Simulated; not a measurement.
# OH2, r2SCAN: a self-consistent calculation at fixed positions

Program: an electronic-structure code (development build), plane waves with its own PAW datasets. The system is an isolated atom, molecule or cluster in a periodic box.

## Input

Lengths are in Å, energies in eV and positions fractional. Keys for the starting density, mixing and convergence are left out.

```yaml
crystal:
  lattice:
    - [8.410527, 0.0, 0.0]
    - [0.0, 9.171822, 0.0]
    - [0.0, 0.0, 8.731098]
  atoms:
    - { symbol: O, position: [0.530145674, 0.535674011, 0.536305281] }
    - { symbol: H, position: [0.533301719, 0.427960584, 0.550437016] }
    - { symbol: H, position: [0.466698281, 0.572039416, 0.449562984] }
kpoints:
  mp_grid: { grid: [1, 1, 1], shift: [0.0, 0.0, 0.0] }
magnetization:
  spin_polarized: false
scf:
  occupations: { method: fermi_dirac }
  lower_state_search: "off"
hamiltonian:
  pseudopotentials: { kind: paw }
  xc: r2scan
basis:
  ecutwfc: 500
```

## Result

- Free energy: -600.2193 eV per cell, -200.0731 eV per atom (its zero depends on the PAW datasets)
- Energy extrapolated to zero smearing: -600.2193 eV per cell
- Valence electrons: 8
- k-points at the start of the run: 1
- Spin: not polarised

Electrons near each atom are the smooth valence density's integral over a sphere (radii in Å: O 0.95, H 0.66). The spheres may overlap, only waves up to 11 Å⁻¹ are summed, and the values aren't ionic charges.

| Atom | Electrons |
|---|---|
| O 1 | 5.94 |
| H 2 | 0.97 |
| H 3 | 1.00 |

Long-wave Fourier components of the smooth valence density, as its integral over the cell times exp(-iG·r), in electrons:

| h k l | d, Å | Re | Im |
|---|---|---|---|
| 0 1 0 | 9.172 | -7.40 | 1.42 |
| 0 0 1 | 8.731 | -7.40 | 1.44 |
| 1 0 0 | 8.411 | -7.45 | 1.19 |
| 0 1 1 | 6.324 | 6.68 | -2.65 |
| 0 1 -1 | 6.324 | 7.04 | 0.02 |
| 1 1 0 | 6.199 | 6.73 | -2.43 |
| 1 -1 0 | 6.199 | 7.06 | 0.21 |
| 1 0 1 | 6.057 | 6.60 | -2.45 |
| 1 0 -1 | 6.057 | 7.19 | 0.23 |
| 1 1 1 | 5.054 | -5.80 | 3.46 |
| 1 1 -1 | 5.054 | -6.68 | 1.06 |
| 1 -1 1 | 5.054 | -6.45 | 1.12 |
| 1 -1 -1 | 5.054 | -6.66 | -1.49 |
| 0 2 0 | 4.586 | 5.86 | -2.45 |

This state isn't known to be the ground state.
